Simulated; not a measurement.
# RhN6C6H3, r2SCAN: a self-consistent calculation at fixed positions

Program: an electronic-structure code (development build), plane waves with its own PAW datasets. The cell is a known structure type with other elements put in, then strained and with its atoms displaced. It was generated, and needn't be a real material.

## Input

Lengths are in Å, energies in eV and positions fractional. Keys for the starting density, mixing and convergence are left out.

```yaml
crystal:
  lattice:
    - [6.423347, -0.019636, -0.010625]
    - [-3.228679, 5.527389, 0.07617]
    - [-0.009477, 0.072975, 5.856272]
  atoms:
    - { symbol: Rh, position: [0.993623, 0.018107, 0.000606] }
    - { symbol: "N", position: [0.370152, 0.986254, 0.309761] }
    - { symbol: "N", position: [0.977306, 0.367825, 0.307247] }
    - { symbol: "N", position: [0.598051, 0.60169, 0.31837] }
    - { symbol: "N", position: [0.012443, 0.627464, 0.658745] }
    - { symbol: "N", position: [0.614267, 0.004164, 0.665353] }
    - { symbol: "N", position: [0.346031, 0.380407, 0.68692] }
    - { symbol: C, position: [0.235551, 0.995985, 0.173232] }
    - { symbol: C, position: [0.01751, 0.240577, 0.212101] }
    - { symbol: C, position: [0.745859, 0.736999, 0.182718] }
    - { symbol: C, position: [0.959686, 0.749524, 0.791782] }
    - { symbol: C, position: [0.77462, 0.010653, 0.801093] }
    - { symbol: C, position: [0.185812, 0.227588, 0.791652] }
    - { symbol: H, position: [0.473376, 0.962456, 0.50369] }
    - { symbol: H, position: [0.99062, 0.487882, 0.529461] }
    - { symbol: H, position: [0.502553, 0.512809, 0.483052] }
kpoints:
  mp_grid: { grid: [3, 3, 3], shift: [0.5, 0.5, 0.0] }
magnetization:
  spin_polarized: false
scf:
  occupations: { method: fermi_dirac }
  lower_state_search: "off"
hamiltonian:
  pseudopotentials: { kind: paw }
  xc: r2scan
basis:
  ecutwfc: 500
```

## Result

- Free energy: -10273.3312 eV per cell, -642.0832 eV per atom (its zero depends on the PAW datasets)
- Energy extrapolated to zero smearing: -10273.3312 eV per cell
- Valence electrons: 74
- k-points at the start of the run: 14
- Spin: not polarised

Electrons near each atom are the smooth valence density's integral over a sphere (radii in Å: Rh 1.40, N 1.02, C 1.06, H 0.66). The spheres may overlap, only waves up to 11 Å⁻¹ are summed, and the values aren't ionic charges.

| Atom | Electrons |
|---|---|
| Rh 1 | 18.08 |
| N 2 | 5.28 |
| N 3 | 5.43 |
| N 4 | 5.40 |
| N 5 | 5.19 |
| N 6 | 5.14 |
| N 7 | 5.36 |
| C 8 | 4.57 |
| C 9 | 4.92 |
| C 10 | 4.52 |
| C 11 | 4.14 |
| C 12 | 4.40 |
| C 13 | 4.97 |
| H 14 | 0.67 |
| H 15 | 0.73 |
| H 16 | 0.76 |

Long-wave Fourier components of the smooth valence density, as its integral over the cell times exp(-iG·r), in electrons:

| h k l | d, Å | Re | Im |
|---|---|---|---|
| 0 0 1 | 5.855 | 7.40 | -0.37 |
| 1 -1 0 | 5.566 | 17.2 | 3.97 |
| 1 0 0 | 5.536 | 18.5 | -0.01 |
| 0 1 0 | 5.516 | 16.6 | -1.96 |
| 0 1 1 | 4.067 | 17.2 | -1.06 |
| 1 -1 -1 | 4.065 | 19.4 | 0.73 |
| 1 0 1 | 4.043 | 16.6 | 2.38 |
| 1 -1 1 | 4.003 | 16.3 | 2.11 |
| 1 0 -1 | 4.003 | 16.6 | -0.92 |
| 0 1 -1 | 3.965 | 17.0 | -2.29 |
| 2 -1 0 | 3.212 | -0.31 | 1.51 |
| 1 -2 0 | 3.200 | -5.77 | 2.62 |
| 1 1 0 | 3.183 | -2.04 | -3.23 |
| 0 0 2 | 2.927 | -10.5 | -2.32 |

This state isn't known to be the ground state.
